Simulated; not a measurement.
# Cl8Os2, r2SCAN: a self-consistent calculation at fixed positions

Program: an electronic-structure code (development build), plane waves with its own PAW datasets. The cell is strained, with displaced atoms. It was generated, and needn't be a real material.

## Input

Lengths are in Å, energies in eV and positions fractional. Keys for the starting density, mixing and convergence are left out.

```yaml
crystal:
  lattice:
    - [3.8952, 4.094158, -0.000462]
    - [3.896649, -4.095143, -3.504377]
    - [-3.897408, 4.096656, -3.506992]
  atoms:
    - { symbol: Cl, position: [0.187731, 0.162986, 0.350888] }
    - { symbol: Cl, position: [0.189878, 0.651227, 0.838332] }
    - { symbol: Cl, position: [0.807258, 0.34382, 0.157187] }
    - { symbol: Cl, position: [0.808562, 0.843099, 0.661458] }
    - { symbol: Os, position: [0.998358, 0.997969, 0.999667] }
    - { symbol: Os, position: [3.8e-05, 0.489706, 0.485093] }
    - { symbol: Cl, position: [0.282417, 0.644169, 0.345256] }
    - { symbol: Cl, position: [0.284417, 0.135465, 0.854168] }
    - { symbol: Cl, position: [0.718249, 0.852641, 0.137327] }
    - { symbol: Cl, position: [0.717277, 0.35519, 0.63945] }
kpoints:
  mp_grid: { grid: [3, 3, 3], shift: [0.0, 0.5, 0.5] }
magnetization:
  spin_polarized: false
scf:
  occupations: { method: fermi_dirac, width: 0.131 }
  lower_state_search: "off"
hamiltonian:
  pseudopotentials: { kind: paw }
  xc: r2scan
basis:
  ecutwfc: 500
```

## Result

- Free energy: -31468.6028 eV per cell, -3146.8603 eV per atom (its zero depends on the PAW datasets)
- Energy extrapolated to zero smearing: -31468.3211 eV per cell
- Valence electrons: 88
- k-points at the start of the run: 14
- Spin: not polarised

Electrons near each atom are the smooth valence density's integral over a sphere (radii in Å: Cl 1.28, Os 1.40). The spheres may overlap, only waves up to 11 Å⁻¹ are summed, and the values aren't ionic charges.

| Atom | Electrons |
|---|---|
| Cl 1 | 6.38 |
| Cl 2 | 6.31 |
| Cl 3 | 6.37 |
| Cl 4 | 6.34 |
| Os 5 | 15.13 |
| Os 6 | 15.16 |
| Cl 7 | 6.26 |
| Cl 8 | 6.28 |
| Cl 9 | 6.30 |
| Cl 10 | 6.28 |

Long-wave Fourier components of the smooth valence density, as its integral over the cell times exp(-iG·r), in electrons:

| h k l | d, Å | Re | Im |
|---|---|---|---|
| 0 0 1 | 5.958 | 0.13 | -1.00 |
| 0 1 0 | 5.955 | -0.19 | -0.64 |
| 0 1 -1 | 5.647 | 30.1 | -0.04 |
| 1 0 0 | 5.644 | 30.2 | 0.23 |
| 1 0 1 | 4.152 | -0.20 | -0.70 |
| 1 -1 0 | 4.151 | -0.07 | 0.83 |
| 1 -1 1 | 4.095 | 28.5 | 0.59 |
| 1 0 -1 | 4.045 | -0.10 | 1.32 |
| 1 1 0 | 4.044 | -0.11 | -0.50 |
| 1 1 -1 | 3.896 | 23.4 | 0.65 |
| 0 1 1 | 3.506 | 20.3 | 2.99 |
| 0 1 -2 | 3.317 | 0.37 | 0.19 |
| 0 2 -1 | 3.316 | 0.33 | -0.93 |
| 0 0 2 | 2.979 | 9.08 | 1.58 |

This state isn't known to be the ground state.
